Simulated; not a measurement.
# Li8In8, a composed functional: a self-consistent calculation at fixed positions

Program: an electronic-structure code (development build), plane waves with its own PAW datasets. The cell is a known structure type with other elements put in, at an estimated volume. It was generated, and needn't be a real material.

## Input

Lengths are in Å, energies in eV and positions fractional. Keys for the starting density, mixing and convergence are left out.

```yaml
crystal:
  lattice:
    - [9.507486, 0.0, 0.0]
    - [9.0e-06, 9.507505, 0.0]
    - [-9.0e-06, 0.0, 4.013136]
  atoms:
    - { symbol: Li, position: [0.75046, 0.58102, 0.75022] }
    - { symbol: Li, position: [0.41898, 0.75046, 0.24978] }
    - { symbol: Li, position: [0.25046, 0.08102, 0.74978] }
    - { symbol: Li, position: [0.58102, 0.24954, 0.24978] }
    - { symbol: Li, position: [0.74955, 0.91898, 0.74978] }
    - { symbol: Li, position: [0.24954, 0.41898, 0.75022] }
    - { symbol: Li, position: [0.91898, 0.25045, 0.25022] }
    - { symbol: Li, position: [0.08102, 0.74955, 0.25022] }
    - { symbol: In, position: [0.24978, 0.94229, 0.24955] }
    - { symbol: In, position: [0.05771, 0.24978, 0.75045] }
    - { symbol: In, position: [0.74978, 0.44229, 0.25045] }
    - { symbol: In, position: [0.94229, 0.75022, 0.75045] }
    - { symbol: In, position: [0.25022, 0.55772, 0.25045] }
    - { symbol: In, position: [0.75022, 0.05771, 0.24955] }
    - { symbol: In, position: [0.55771, 0.74978, 0.74955] }
    - { symbol: In, position: [0.44229, 0.25022, 0.74955] }
kpoints:
  mp_grid: { grid: [2, 2, 5], shift: [0.5, 0.5, 0.5] }
magnetization:
  spin_polarized: false
scf:
  occupations: { method: cold, width: 0.0245 }
  lower_state_search: "off"
hamiltonian:
  pseudopotentials: { kind: paw }
  xc: { exchange: r2scan, correlation: pbesol }
basis:
  ecutwfc: 500
```

## Result

- Free energy: -46599.0548 eV per cell, -2912.4409 eV per atom (its zero depends on the PAW datasets)
- Energy extrapolated to zero smearing: -46599.0559 eV per cell
- Valence electrons: 128
- k-points at the start of the run: 3
- Spin: not polarised

Electrons near each atom are the smooth valence density's integral over a sphere (radii in Å: Li 1.40, In 1.40). The spheres may overlap, only waves up to 11 Å⁻¹ are summed, and the values aren't ionic charges.

| Atom | Electrons |
|---|---|
| Li 1 | 3.15 |
| Li 2 | 3.15 |
| Li 3 | 3.15 |
| Li 4 | 3.15 |
| Li 5 | 3.15 |
| Li 6 | 3.15 |
| Li 7 | 3.15 |
| Li 8 | 3.15 |
| In 9 | 11.48 |
| In 10 | 11.48 |
| In 11 | 11.48 |
| In 12 | 11.48 |
| In 13 | 11.48 |
| In 14 | 11.48 |
| In 15 | 11.48 |
| In 16 | 11.48 |

Long-wave Fourier components of the smooth valence density, as its integral over the cell times exp(-iG·r), in electrons:

| h k l | d, Å | Re | Im |
|---|---|---|---|
| 1 1 0 | 6.723 | 0.07 | 0.00 |
| 1 -1 0 | 6.723 | 0.07 | 0.00 |
| 2 0 0 | 4.754 | -14.8 | 0.00 |
| 0 2 0 | 4.754 | -14.8 | 0.00 |
| 0 1 -1 | 3.697 | 0.08 | 0.00 |
| 1 0 1 | 3.697 | 0.08 | 0.00 |
| 1 0 -1 | 3.697 | 0.08 | 0.00 |
| 0 1 1 | 3.697 | 0.08 | 0.00 |
| 1 1 -1 | 3.446 | 0.00 | 31.4 |
| 1 1 1 | 3.446 | 0.00 | -31.4 |
| 1 -1 1 | 3.446 | 0.00 | 31.4 |
| 1 -1 -1 | 3.446 | 0.00 | -31.4 |
| 2 2 0 | 3.361 | -57.2 | 0.00 |
| 2 -2 0 | 3.361 | -57.2 | 0.00 |

This state isn't known to be the ground state.
